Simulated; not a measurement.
# VGa7N8, LDA +U: a self-consistent calculation at fixed positions

Program: an electronic-structure code (development build), plane waves with its own PAW datasets. The cell is a crystal's, with a point defect. It was generated, and needn't be a real material.

## Input

Lengths are in Å, energies in eV and positions fractional. Keys for the starting density, mixing and convergence are left out.

```yaml
crystal:
  lattice:
    - [0.0, 4.56306014, 4.56306014]
    - [4.56306014, 0.0, 4.56306014]
    - [4.56306014, 4.56306014, 0.0]
  atoms:
    - { symbol: V, position: [0.0, 0.0, 0.0], spin: 2.0 }
    - { symbol: Ga, position: [0.0, 0.0, 0.5] }
    - { symbol: Ga, position: [0.0, 0.5, 0.0] }
    - { symbol: Ga, position: [0.0, 0.5, 0.5] }
    - { symbol: Ga, position: [0.5, 0.0, 0.0] }
    - { symbol: Ga, position: [0.5, 0.0, 0.5] }
    - { symbol: Ga, position: [0.5, 0.5, 0.0] }
    - { symbol: Ga, position: [0.5, 0.5, 0.5] }
    - { symbol: "N", position: [0.125, 0.125, 0.125] }
    - { symbol: "N", position: [0.125, 0.125, 0.625] }
    - { symbol: "N", position: [0.125, 0.625, 0.125] }
    - { symbol: "N", position: [0.125, 0.625, 0.625] }
    - { symbol: "N", position: [0.625, 0.125, 0.125] }
    - { symbol: "N", position: [0.625, 0.125, 0.625] }
    - { symbol: "N", position: [0.625, 0.625, 0.125] }
    - { symbol: "N", position: [0.625, 0.625, 0.625] }
kpoints:
  mp_grid: { grid: [4, 4, 4], shift: [0.0, 0.0, 0.0] }
magnetization:
  spin_polarized: true
scf:
  occupations: { method: fermi_dirac, width: 0.0708 }
hamiltonian:
  pseudopotentials: { kind: paw }
  xc: lda
  hubbard:
    projectors: all-electron-ortho-atomic
    sites: [{ species: V, l: d, u_eff: 5.16 }]
basis:
  ecutwfc: 420
```

## Result

- Free energy: -31805.4820 eV per cell, -1987.8426 eV per atom (its zero depends on the PAW datasets)
- Energy extrapolated to zero smearing: -31805.4820 eV per cell
- Valence electrons: 144
- k-points at the start of the run: 8
- Spin: collinear
- Total spin moment of the cell: about 2.0 μB

Electrons near each atom are the smooth valence density's integral over a sphere (radii in Å: V 1.40, Ga 1.40, N 1.02). The spheres may overlap, only waves up to 11 Å⁻¹ are summed, and the values aren't ionic charges. The spin moments are the program's own, from other spheres that don't overlap.

| Atom | Electrons | Spin moment, μB |
|---|---|---|
| V 1 | 12.76 | 1.54 |
| Ga 2 | 12.78 | 0.00 |
| Ga 3 | 12.78 | 0.00 |
| Ga 4 | 12.78 | 0.00 |
| Ga 5 | 12.78 | 0.00 |
| Ga 6 | 12.78 | 0.00 |
| Ga 7 | 12.78 | 0.00 |
| Ga 8 | 12.81 | 0.00 |
| N 9 | 4.95 | -0.03 |
| N 10 | 4.95 | -0.03 |
| N 11 | 4.95 | -0.03 |
| N 12 | 4.92 | 0.00 |
| N 13 | 4.95 | -0.03 |
| N 14 | 4.92 | 0.00 |
| N 15 | 4.92 | 0.00 |
| N 16 | 4.92 | 0.00 |

Eigenvalues of the Hubbard occupation matrices (spin up; spin down):

- V 1 3d: 0.25 0.25 0.25 0.98 0.98; 0.06 0.06 0.18 0.18 0.18

Long-wave Fourier components of the smooth valence density, as its integral over the cell times exp(-iG·r), in electrons:

| h k l | d, Å | Re | Im |
|---|---|---|---|
| 0 0 1 | 5.269 | -0.32 | -0.03 |
| 0 1 0 | 5.269 | -0.32 | -0.03 |
| 1 0 0 | 5.269 | -0.32 | -0.03 |
| 1 1 1 | 5.269 | -0.32 | 0.03 |
| 0 1 1 | 4.563 | -0.42 | 0.00 |
| 1 0 1 | 4.563 | -0.42 | 0.00 |
| 1 1 0 | 4.563 | -0.42 | 0.00 |
| 0 1 -1 | 3.227 | -0.66 | 0.00 |
| 1 0 -1 | 3.227 | -0.66 | 0.00 |
| 1 1 2 | 3.227 | -0.66 | 0.00 |
| 1 -1 0 | 3.227 | -0.66 | 0.00 |
| 1 2 1 | 3.227 | -0.66 | 0.00 |
| 2 1 1 | 3.227 | -0.66 | 0.00 |
| 1 1 -1 | 2.752 | -0.84 | 0.02 |

This state isn't known to be the ground state.
